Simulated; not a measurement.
# Co2N4C, PBE: a self-consistent calculation at fixed positions

Program: an electronic-structure code (development build), plane waves with its own PAW datasets. The cell is a crystal's, with a point defect. It was generated, and needn't be a real material.

## Input

Lengths are in Å, energies in eV and positions fractional. Keys for the starting density, mixing and convergence are left out.

```yaml
crystal:
  lattice:
    - [1.680582, 2.809053, 0.030654]
    - [-1.615277, 2.771349, -0.003792]
    - [0.099063, 0.044601, 9.236705]
  atoms:
    - { symbol: Co, position: [0.977048, 0.010001, 0.497879], spin: 3, spin_axis: [1.0, 0.0, 0.0] }
    - { symbol: Co, position: [0.037074, 0.992589, 0.014799], spin: 3, spin_axis: [-0.5, 0.86602, 0.0] }
    - { symbol: "N", position: [0.685588, 0.656863, 0.374813] }
    - { symbol: "N", position: [0.321584, 0.346211, 0.881106] }
    - { symbol: "N", position: [0.627852, 0.679403, 0.127451] }
    - { symbol: "N", position: [0.310866, 0.32125, 0.621434] }
    - { symbol: C, position: [0.317724, 0.35276, 0.761378] }
kpoints:
  mp_grid: { grid: [6, 6, 2], shift: [0.0, 0.0, 0.0] }
magnetization:
  noncollinear: true
  spin_orbit: false
scf:
  occupations: { method: fermi_dirac }
hamiltonian:
  pseudopotentials: { kind: paw }
  xc: pbe
basis:
  ecutwfc: 420
```

## Result

- Free energy: -12031.2284 eV per cell, -1718.7469 eV per atom (its zero depends on the PAW datasets)
- Energy extrapolated to zero smearing: -12031.1156 eV per cell
- Valence electrons: 58
- k-points at the start of the run: 40
- Spin: spinor wavefunctions
- Total spin moment of the cell: about (0.3, -0.1, 0.0) μB

Electrons near each atom are the smooth valence density's integral over a sphere (radii in Å: Co 1.39, N 1.02, C 1.06). The spheres may overlap, only waves up to 11 Å⁻¹ are summed, and the values aren't ionic charges. The spin moments are the program's own, under a smooth weight round each atom that overlaps its neighbours', so an atom can show some of a neighbour's spin and they needn't add up to the total.

| Atom | Electrons | Spin moment (x, y, z), μB |
|---|---|---|
| Co 1 | 16.35 | 1.09, -0.56, 0.00 |
| Co 2 | 16.42 | -0.76, 0.39, 0.00 |
| N 3 | 4.34 | -0.31, 0.16, 0.00 |
| N 4 | 5.59 | -0.03, 0.02, 0.00 |
| N 5 | 4.38 | 0.24, -0.12, 0.00 |
| N 6 | 5.17 | 0.08, -0.04, 0.00 |
| C 7 | 5.48 | 0.01, -0.01, 0.00 |

Long-wave Fourier components of the smooth valence density, as its integral over the cell times exp(-iG·r), in electrons:

| h k l | d, Å | Re | Im |
|---|---|---|---|
| 0 0 1 | 9.235 | 0.18 | 1.63 |
| 0 0 2 | 4.617 | 26.4 | -1.94 |
| 0 0 3 | 3.078 | -0.92 | -5.45 |
| 1 0 0 | 2.866 | 17.0 | -3.84 |
| 0 1 0 | 2.809 | 16.6 | -2.05 |
| 1 1 0 | 2.790 | 16.3 | 0.26 |
| 1 0 1 | 2.755 | 7.93 | -6.55 |
| 1 0 -1 | 2.720 | -9.93 | -3.54 |
| 0 1 -1 | 2.697 | -9.01 | 3.94 |
| 0 1 1 | 2.677 | 8.59 | -1.07 |
| 1 1 1 | 2.677 | -8.37 | -5.64 |
| 1 1 -1 | 2.664 | 9.34 | -0.07 |
| 1 0 2 | 2.461 | 21.4 | -0.93 |
| 0 1 -2 | 2.414 | 22.3 | 3.47 |

This state isn't known to be the ground state.
